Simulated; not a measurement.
# Sn4Bi2, r2SCAN with spin-orbit coupling: a self-consistent calculation at fixed positions

Program: an electronic-structure code (development build), plane waves with its own PAW datasets. The cell is a known structure type with other elements put in, at an estimated volume. It was generated, and needn't be a real material.

## Input

Lengths are in Å, energies in eV and positions fractional. Keys for the starting density, mixing and convergence are left out.

```yaml
crystal:
  lattice:
    - [4.276714, 0.0, 0.0]
    - [0.0, 4.276714, 0.0]
    - [0.0, 0.0, 8.759289]
  atoms:
    - { symbol: Sn, position: [0.0, 0.5, 0.33] }
    - { symbol: Sn, position: [0.5, 0.0, 0.67] }
    - { symbol: Sn, position: [0.0, 0.0, 0.0] }
    - { symbol: Sn, position: [0.5, 0.5, 0.0] }
    - { symbol: Bi, position: [0.0, 0.5, 0.735] }
    - { symbol: Bi, position: [0.5, 0.0, 0.265] }
kpoints:
  mp_grid: { grid: [4, 4, 2], shift: [0.5, 0.5, 0.0] }
magnetization:
  noncollinear: true
  spin_orbit: true
scf:
  occupations: { method: fermi_dirac }
hamiltonian:
  pseudopotentials: { kind: paw_fr }
  xc: r2scan
basis:
  ecutwfc: 500
```

## Result

- Free energy: -48865.6968 eV per cell, -8144.2828 eV per atom (its zero depends on the PAW datasets)
- Energy extrapolated to zero smearing: -48865.6374 eV per cell
- Valence electrons: 86
- k-points at the start of the run: 6
- Spin: spinor wavefunctions, with every site's spin moment under 0.01 μB

Electrons near each atom are the smooth valence density's integral over a sphere (radii in Å: Sn 1.40, Bi 1.40). The spheres may overlap, only waves up to 11 Å⁻¹ are summed, and the values aren't ionic charges.

| Atom | Electrons |
|---|---|
| Sn 1 | 12.18 |
| Sn 2 | 12.18 |
| Sn 3 | 12.30 |
| Sn 4 | 12.30 |
| Bi 5 | 12.98 |
| Bi 6 | 12.98 |

Long-wave Fourier components of the smooth valence density, as its integral over the cell times exp(-iG·r), in electrons:

| h k l | d, Å | Re | Im |
|---|---|---|---|
| 0 0 1 | 8.759 | 10.8 | 0.00 |
| 0 0 2 | 4.380 | -11.4 | 0.00 |
| 0 1 1 | 3.843 | 0.00 | -2.61 |
| 0 1 -1 | 3.843 | 0.00 | 2.61 |
| 1 0 1 | 3.843 | 0.00 | 2.61 |
| 1 0 -1 | 3.843 | 0.00 | -2.61 |
| 0 1 2 | 3.060 | 0.00 | -10.9 |
| 0 1 -2 | 3.060 | 0.00 | 10.9 |
| 1 0 2 | 3.060 | 0.00 | 10.9 |
| 1 0 -2 | 3.060 | 0.00 | -10.9 |
| 1 1 0 | 3.024 | -16.0 | 0.00 |
| 1 -1 0 | 3.024 | -16.0 | 0.00 |
| 0 0 3 | 2.920 | 36.1 | 0.00 |
| 1 1 1 | 2.858 | 24.4 | 0.00 |

This state isn't known to be the ground state.
